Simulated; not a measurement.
# P2Sr2Ag2, a composed functional: a self-consistent calculation at fixed positions

Program: an electronic-structure code (development build), plane waves with its own PAW datasets. The cell matches entry 7209350 of the Crystallography Open Database, at 1.049 times its volume per atom.

## Input

Lengths are in Å, energies in eV and positions fractional. Keys for the starting density, mixing and convergence are left out.

```yaml
crystal:
  lattice:
    - [4.479721, 0.0, 0.0]
    - [-2.239861, 3.879556, 0.0]
    - [0.0, 0.0, 8.362011]
  atoms:
    - { symbol: P, position: [0.3333, 0.6667, 0.25] }
    - { symbol: P, position: [0.6666, 0.3333, 0.75] }
    - { symbol: Sr, position: [0.0, 0.0, 0.0] }
    - { symbol: Sr, position: [0.0, 0.0, 0.5] }
    - { symbol: Ag, position: [0.3333, 0.6667, 0.75] }
    - { symbol: Ag, position: [0.6666, 0.3333, 0.25] }
kpoints:
  mp_grid: { grid: [3, 3, 1], shift: [0, 0, 0] }
magnetization:
  spin_polarized: false
scf:
  occupations: { method: fermi_dirac }
hamiltonian:
  pseudopotentials: { kind: paw }
  xc:
    exchange: pbe
    correlation: pbe
    exx: { coeff: 0.484, omega: 0.179 }
basis:
  ecutwfc: 420
```

## Result

The hybrid ran on the mesh above. Its free energy and density were then corrected to a 5×5×2 mesh, by adding the change that a PBE run showed between the two meshes.

- Free energy: -23810.9177 eV per cell, -3968.4863 eV per atom (its zero depends on the PAW datasets)
- Valence electrons: 68
- k-points at the start of the run: 4
- Spin: not polarised

Electrons near each atom are the smooth valence density's integral over a sphere (radii in Å: P 1.39, Sr 1.40, Ag 1.40). The spheres may overlap, only waves up to 11 Å⁻¹ are summed, and the values aren't ionic charges.

| Atom | Electrons |
|---|---|
| P 1 | 4.49 |
| P 2 | 4.49 |
| Sr 3 | 7.97 |
| Sr 4 | 7.97 |
| Ag 5 | 18.19 |
| Ag 6 | 18.19 |

Long-wave Fourier components of the smooth valence density, as its integral over the cell times exp(-iG·r), in electrons:

| h k l | d, Å | Re | Im |
|---|---|---|---|
| 0 0 2 | 4.181 | -24.1 | 0.00 |
| 0 1 0 | 3.880 | -5.74 | 0.00 |
| 1 0 0 | 3.880 | -5.76 | -0.01 |
| 1 -1 0 | 3.880 | -5.76 | -0.01 |
| 0 1 1 | 3.519 | -20.0 | 0.00 |
| 0 1 -1 | 3.519 | 20.0 | 0.00 |
| 1 0 1 | 3.519 | 20.0 | 0.01 |
| 1 0 -1 | 3.519 | -20.0 | -0.01 |
| 1 -1 1 | 3.519 | -20.0 | -0.01 |
| 1 -1 -1 | 3.519 | 20.0 | 0.01 |
| 0 1 2 | 2.844 | 22.4 | 0.00 |
| 0 1 -2 | 2.844 | 22.4 | 0.00 |
| 1 0 2 | 2.844 | 22.4 | 0.00 |
| 1 0 -2 | 2.844 | 22.4 | 0.00 |

This state isn't known to be the ground state.
